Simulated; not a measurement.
# PbTiO3, a composed functional: a self-consistent calculation at fixed positions

Program: an electronic-structure code (development build), plane waves with its own PAW datasets. The cell is strained, with displaced atoms. It was generated, and needn't be a real material.

## Input

Lengths are in Å, energies in eV and positions fractional. Keys for the starting density, mixing and convergence are left out.

```yaml
crystal:
  lattice:
    - [3.906362, -0.041664, -0.013303]
    - [-0.043862, 4.199632, 0.013933]
    - [-0.012887, 0.012821, 3.779492]
  atoms:
    - { symbol: Pb, position: [0.988697, 0.955255, 0.98176], spin: 0.0 }
    - { symbol: Ti, position: [0.464655, 0.506599, 0.453023], spin: 1.0 }
    - { symbol: O, position: [0.519433, 0.505404, 0.977044], spin: 0.0 }
    - { symbol: O, position: [0.504036, 0.967954, 0.511494], spin: 0.0 }
    - { symbol: O, position: [0.961366, 0.469077, 0.5395], spin: 0.0 }
kpoints:
  mp_grid: { grid: [3, 3, 3], shift: [0, 0, 0] }
magnetization:
  spin_polarized: true
scf:
  occupations: { method: fermi_dirac, width: 0.094 }
hamiltonian:
  pseudopotentials: { kind: paw }
  xc:
    exchange: pbe
    correlation: pbe
    exx: [{ coeff: 0.19, omega: 0.628 }, { coeff: 0.11 }]
basis:
  ecutwfc: 420
```

## Result

The hybrid ran on the mesh above. Its free energy and density were then corrected to a 5×4×5 mesh, by adding the change that a PBE run showed between the two meshes.

- Free energy: -16112.2776 eV per cell, -3222.4555 eV per atom (its zero depends on the PAW datasets)
- Valence electrons: 44
- k-points at the start of the run: 14
- Spin: collinear, with every site's spin moment under 0.01 μB

Electrons near each atom are the smooth valence density's integral over a sphere (radii in Å: Pb 1.40, Ti 1.40, O 0.95). The spheres may overlap, only waves up to 11 Å⁻¹ are summed, and the values aren't ionic charges.

| Atom | Electrons |
|---|---|
| Pb 1 | 11.78 |
| Ti 2 | 11.89 |
| O 3 | 5.78 |
| O 4 | 5.67 |
| O 5 | 5.71 |

Long-wave Fourier components of the smooth valence density, as the integral over the cell of the density times exp(-iG·r), in electrons:

| h k l | d, Å | Re | Im |
|---|---|---|---|
| 0 1 0 | 4.199 | -4.72 | 3.29 |
| 1 0 0 | 3.906 | -4.24 | 0.78 |
| 0 0 1 | 3.779 | -3.90 | 0.93 |
| 1 -1 0 | 2.890 | 9.34 | 0.73 |
| 1 1 0 | 2.830 | 9.35 | 0.30 |
| 0 1 1 | 2.818 | 8.71 | 3.09 |
| 0 1 -1 | 2.800 | 8.67 | 0.33 |
| 1 0 -1 | 2.725 | 9.64 | -1.48 |
| 1 0 1 | 2.707 | 8.00 | 3.96 |
| 1 -1 -1 | 2.307 | 10.1 | -1.88 |
| 1 -1 1 | 2.285 | 11.2 | -5.07 |
| 1 1 -1 | 2.266 | 9.28 | 3.99 |
| 1 1 1 | 2.265 | 10.4 | 0.83 |
| 0 2 0 | 2.099 | 18.3 | 4.36 |

This state isn't known to be the ground state. A hybrid can settle in a wrong state on a partly filled d or f shell, so these values are doubtful.
